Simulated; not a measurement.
# AgNi3O6, a composed functional: a self-consistent calculation at fixed positions

Program: an electronic-structure code (development build), plane waves with its own PAW datasets. The cell is a known structure type with other elements put in, then strained and with its atoms displaced. It was generated, and needn't be a real material.

## Input

Lengths are in Å, energies in eV and positions fractional. Keys for the starting density, mixing and convergence are left out.

```yaml
crystal:
  lattice:
    - [4.8283, 0.002243, 0.043564]
    - [-2.412208, 4.443469, -0.06839]
    - [-2.374361, 1.432054, 4.35665]
  atoms:
    - { symbol: Ag, position: [0.161581, 0.821204, 0.446916] }
    - { symbol: Ni, position: [0.63468, 0.340701, 0.948775] }
    - { symbol: Ni, position: [0.33795, 0.646523, 0.065899] }
    - { symbol: O, position: [0.439078, 0.279323, 0.244997] }
    - { symbol: O, position: [0.752071, 0.949444, 0.253328] }
    - { symbol: O, position: [0.039796, 0.550135, 0.239073] }
    - { symbol: Ni, position: [0.853421, 0.150245, 0.58747] }
    - { symbol: O, position: [0.539139, 0.720017, 0.748115] }
    - { symbol: O, position: [0.276014, 0.099834, 0.752168] }
    - { symbol: O, position: [0.979508, 0.475248, 0.742597] }
kpoints:
  mp_grid: { grid: [5, 4, 4], shift: [0.0, 0.0, 0.0] }
magnetization:
  spin_polarized: false
scf:
  occupations: { method: methfessel_paxton, width: 0.1316 }
  lower_state_search: "off"
hamiltonian:
  pseudopotentials: { kind: paw }
  xc: { exchange: { rpw86: 0.36, rpbe: 0.64 }, correlation: pbe }
basis:
  ecutwfc: 420
```

## Result

- Free energy: -28581.2804 eV per cell, -2858.1280 eV per atom (its zero depends on the PAW datasets)
- Energy extrapolated to zero smearing: -28581.2791 eV per cell
- Valence electrons: 109
- k-points at the start of the run: 42
- Spin: not polarised

Electrons near each atom are the smooth valence density's integral over a sphere (radii in Å: Ag 1.40, Ni 1.38, O 0.95). The spheres may overlap, only waves up to 11 Å⁻¹ are summed, and the values aren't ionic charges.

| Atom | Electrons |
|---|---|
| Ag 1 | 19.23 |
| Ni 2 | 18.59 |
| Ni 3 | 18.50 |
| O 4 | 5.64 |
| O 5 | 5.62 |
| O 6 | 5.79 |
| Ni 7 | 18.03 |
| O 8 | 5.71 |
| O 9 | 5.67 |
| O 10 | 5.74 |

Long-wave Fourier components of the smooth valence density, as its integral over the cell times exp(-iG·r), in electrons:

| h k l | d, Å | Re | Im |
|---|---|---|---|
| 0 0 1 | 4.393 | 1.32 | 1.73 |
| 0 1 0 | 4.239 | -4.80 | -0.15 |
| 1 0 0 | 4.046 | -1.43 | -3.28 |
| 1 -1 -1 | 4.006 | 3.64 | -3.02 |
| 0 1 1 | 3.648 | -12.8 | -0.39 |
| 1 -1 0 | 3.609 | -22.1 | 2.08 |
| 1 0 -1 | 3.559 | -16.9 | -1.29 |
| 0 1 -1 | 2.674 | -38.4 | -4.41 |
| 1 0 1 | 2.610 | -37.5 | 0.56 |
| 1 -1 -2 | 2.569 | -42.7 | -5.56 |
| 1 1 0 | 2.526 | 35.6 | 5.85 |
| 1 -2 -1 | 2.524 | 34.4 | -2.29 |
| 2 -1 -1 | 2.414 | 36.5 | 2.56 |
| 1 -1 1 | 2.265 | 0.37 | -1.89 |

This state isn't known to be the ground state.
